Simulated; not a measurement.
# YFe2Rh2, a composed functional: a self-consistent calculation at fixed positions

Program: an electronic-structure code (development build), plane waves with its own PAW datasets. The cell is a known structure type with other elements put in, at an estimated volume. It was generated, and needn't be a real material.

## Input

Lengths are in Å, energies in eV and positions fractional. Keys for the starting density, mixing and convergence are left out.

```yaml
crystal:
  lattice:
    - [0.0, 3.748917, 0.0]
    - [3.748917, 0.0, 0.0]
    - [1.874458, 1.874458, -5.010368]
  atoms:
    - { symbol: "Y", position: [0.0, 0.0, 0.0] }
    - { symbol: Fe, position: [0.75, 0.25, 0.5] }
    - { symbol: Fe, position: [0.25, 0.75, 0.5] }
    - { symbol: Rh, position: [0.375, 0.375, 0.25] }
    - { symbol: Rh, position: [0.625, 0.625, 0.75] }
kpoints:
  mp_grid: { grid: [3, 3, 2], shift: [0, 0, 0] }
magnetization:
  spin_polarized: false
scf:
  occupations: { method: fermi_dirac }
hamiltonian:
  pseudopotentials: { kind: paw }
  xc:
    exchange: pbe
    correlation: pbe
    exx: { coeff: 0.196, omega: 0.165 }
basis:
  ecutwfc: 420
```

## Result

The hybrid ran on the mesh above. Its free energy and density were then corrected to a 5×5×4 mesh, by adding the change that a PBE run showed between the two meshes.

- Free energy: -25614.2039 eV per cell, -5122.8408 eV per atom (its zero depends on the PAW datasets)
- Valence electrons: 77
- k-points at the start of the run: 8
- Spin: not polarised

Electrons near each atom are the smooth valence density's integral over a sphere (radii in Å: Y 1.40, Fe 1.40, Rh 1.40). The spheres may overlap, only waves up to 11 Å⁻¹ are summed, and the values aren't ionic charges.

| Atom | Electrons |
|---|---|
| Y 1 | 9.03 |
| Fe 2 | 16.68 |
| Fe 3 | 16.68 |
| Rh 4 | 16.98 |
| Rh 5 | 16.98 |

Long-wave Fourier components of the smooth valence density, as its integral over the cell times exp(-iG·r), in electrons:

| h k l | d, Å | Re | Im |
|---|---|---|---|
| 0 0 1 | 5.010 | -20.0 | 0.00 |
| 0 1 0 | 3.511 | -10.8 | 0.00 |
| 0 1 1 | 3.511 | -10.8 | 0.00 |
| 1 0 1 | 3.511 | -10.8 | 0.00 |
| 1 0 0 | 3.511 | -10.8 | 0.00 |
| 1 1 1 | 2.651 | 2.33 | 0.00 |
| 1 -1 0 | 2.651 | 2.32 | 0.00 |
| 0 0 2 | 2.505 | 6.53 | 0.00 |
| 1 0 2 | 2.494 | 16.8 | 0.00 |
| 0 1 2 | 2.494 | 16.8 | 0.00 |
| 0 1 -1 | 2.494 | 16.8 | 0.00 |
| 1 0 -1 | 2.494 | 16.8 | 0.00 |
| 1 1 0 | 2.343 | 23.1 | 0.00 |
| 1 1 2 | 2.343 | 23.1 | 0.00 |

This state isn't known to be the ground state.
